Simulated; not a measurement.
# TeClCu3S2Se, PBE: a self-consistent calculation at fixed positions

Program: an electronic-structure code (development build), plane waves with its own PAW datasets. The cell is a crystal's, with a point defect. It was generated, and needn't be a real material.

## Input

Lengths are in Å, energies in eV and positions fractional. Keys for the starting density, mixing and convergence are left out.

```yaml
crystal:
  lattice:
    - [3.739476, 2.142578, 3.468653]
    - [-3.721752, 2.112306, 3.468392]
    - [-0.017354, -4.338735, 3.519907]
  atoms:
    - { symbol: Te, position: [0.250178, 0.248292, 0.259192] }
    - { symbol: Cl, position: [0.581263, 0.580884, 0.589418] }
    - { symbol: Cu, position: [0.745467, 0.222432, 0.787827] }
    - { symbol: Cu, position: [0.737301, 0.776205, 0.217691] }
    - { symbol: Cu, position: [0.197046, 0.734604, 0.784228] }
    - { symbol: S, position: [0.955547, 0.469116, 0.946518] }
    - { symbol: Se, position: [0.96251, 0.981775, 0.480468] }
    - { symbol: S, position: [0.48006, 0.966715, 0.955794] }
kpoints:
  mp_grid: { grid: [4, 4, 3], shift: [0.5, 0.5, 0.0] }
magnetization:
  spin_polarized: false
scf:
  occupations: { method: fermi_dirac }
  lower_state_search: "off"
hamiltonian:
  pseudopotentials: { kind: paw }
  xc: pbe
total_charge: -2
basis:
  ecutwfc: 420
```

## Result

- Free energy: -35190.5966 eV per cell, -4398.8246 eV per atom (its zero depends on the PAW datasets)
- Energy extrapolated to zero smearing: -35190.5166 eV per cell
- Valence electrons: 110
- k-points at the start of the run: 24
- Spin: not polarised

Electrons near each atom are the smooth valence density's integral over a sphere (radii in Å: Te 1.40, Cl 1.28, Cu 1.40, S 1.32, Se 1.40). The spheres may overlap, only waves up to 11 Å⁻¹ are summed, and the values aren't ionic charges.

| Atom | Electrons |
|---|---|
| Te 1 | 14.28 |
| Cl 2 | 6.39 |
| Cu 3 | 19.01 |
| Cu 4 | 18.69 |
| Cu 5 | 18.80 |
| S 6 | 5.63 |
| Se 7 | 15.34 |
| S 8 | 5.57 |

Long-wave Fourier components of the smooth valence density, as its integral over the cell times exp(-iG·r), in electrons:

| h k l | d, Å | Re | Im |
|---|---|---|---|
| 0 0 1 | 5.539 | 0.75 | 7.74 |
| 1 0 0 | 5.492 | 12.3 | 11.8 |
| 0 1 0 | 5.464 | 13.2 | 8.47 |
| 0 1 1 | 4.086 | -5.27 | -5.29 |
| 1 0 1 | 4.075 | -5.73 | 2.62 |
| 1 1 0 | 4.034 | 10.2 | 8.61 |
| 1 0 -1 | 3.745 | -10.6 | -2.30 |
| 1 -1 0 | 3.731 | 4.82 | 3.76 |
| 0 1 -1 | 3.719 | -11.0 | 5.62 |
| 1 1 1 | 3.485 | -19.5 | 51.0 |
| 1 -1 -1 | 3.104 | -28.4 | 52.2 |
| 1 -1 1 | 3.084 | -18.5 | -53.6 |
| 1 1 -1 | 3.075 | -7.98 | -50.3 |
| 0 0 2 | 2.769 | -31.7 | 10.1 |

This state isn't known to be the ground state.
